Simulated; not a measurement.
# B6K2H5, a composed functional: a self-consistent calculation at fixed positions

Program: an electronic-structure code (development build), plane waves with its own PAW datasets. The cell is a crystal's, with a point defect. It was generated, and needn't be a real material.

## Input

Lengths are in Å, energies in eV and positions fractional. Keys for the starting density, mixing and convergence are left out.

```yaml
crystal:
  lattice:
    - [-0.034271, 4.191942, 4.47891]
    - [4.517951, -0.149401, 4.59404]
    - [4.40972, 4.198842, -0.04117]
  atoms:
    - { symbol: B, position: [0.87455, 0.121277, 0.14725] }
    - { symbol: B, position: [0.129473, 0.866946, 0.127098] }
    - { symbol: B, position: [0.117066, 0.898973, 0.864527] }
    - { symbol: B, position: [0.870002, 0.140936, 0.855774] }
    - { symbol: B, position: [0.14133, 0.134803, 0.844932] }
    - { symbol: B, position: [0.86468, 0.843762, 0.124354] }
    - { symbol: K, position: [0.2301, 0.235696, 0.281865] }
    - { symbol: K, position: [0.739618, 0.774226, 0.748394] }
    - { symbol: H, position: [0.721009, 0.254741, 0.255634] }
    - { symbol: H, position: [0.282001, 0.730283, 0.250912] }
    - { symbol: H, position: [0.286272, 0.723447, 0.741546] }
    - { symbol: H, position: [0.26283, 0.273421, 0.72069] }
    - { symbol: H, position: [0.761824, 0.732395, 0.23805] }
kpoints:
  mp_grid: { grid: [4, 4, 4], shift: [0.5, 0.5, 0.0] }
magnetization:
  spin_polarized: false
scf:
  occupations: { method: fermi_dirac, width: 0.0509 }
  lower_state_search: "off"
hamiltonian:
  pseudopotentials: { kind: paw }
  xc: { exchange: r2scan, correlation: pbe }
basis:
  ecutwfc: 500
```

## Result

- Free energy: -4104.5835 eV per cell, -315.7372 eV per atom (its zero depends on the PAW datasets)
- Energy extrapolated to zero smearing: -4104.5596 eV per cell
- Valence electrons: 41
- k-points at the start of the run: 32
- Spin: not polarised

Electrons near each atom are the smooth valence density's integral over a sphere (radii in Å: B 1.15, K 1.40, H 0.66). The spheres may overlap, only waves up to 11 Å⁻¹ are summed, and the values aren't ionic charges.

| Atom | Electrons |
|---|---|
| B 1 | 3.67 |
| B 2 | 3.95 |
| B 3 | 4.14 |
| B 4 | 3.48 |
| B 5 | 3.83 |
| B 6 | 3.73 |
| K 7 | 7.83 |
| K 8 | 7.82 |
| H 9 | 0.86 |
| H 10 | 0.79 |
| H 11 | 0.69 |
| H 12 | 0.79 |
| H 13 | 0.98 |

Long-wave Fourier components of the smooth valence density, as its integral over the cell times exp(-iG·r), in electrons:

| h k l | d, Å | Re | Im |
|---|---|---|---|
| 0 1 0 | 5.261 | 10.9 | 0.71 |
| 0 0 1 | 5.092 | 7.38 | -0.37 |
| 1 0 0 | 5.084 | 9.46 | -0.77 |
| 1 1 1 | 5.024 | 8.47 | -0.53 |
| 1 1 0 | 4.554 | -4.24 | -0.97 |
| 0 1 1 | 4.479 | -3.70 | 2.62 |
| 1 0 1 | 4.266 | -2.46 | 0.42 |
| 1 2 1 | 3.218 | 10.9 | -1.01 |
| 0 1 -1 | 3.170 | 11.6 | 0.90 |
| 1 0 -1 | 3.169 | 10.4 | 2.08 |
| 1 -1 0 | 3.140 | 12.8 | 1.21 |
| 2 1 1 | 3.061 | 11.7 | 0.62 |
| 1 1 2 | 3.041 | 11.5 | -0.34 |
| 1 2 0 | 2.774 | -0.91 | 0.06 |

This state isn't known to be the ground state.
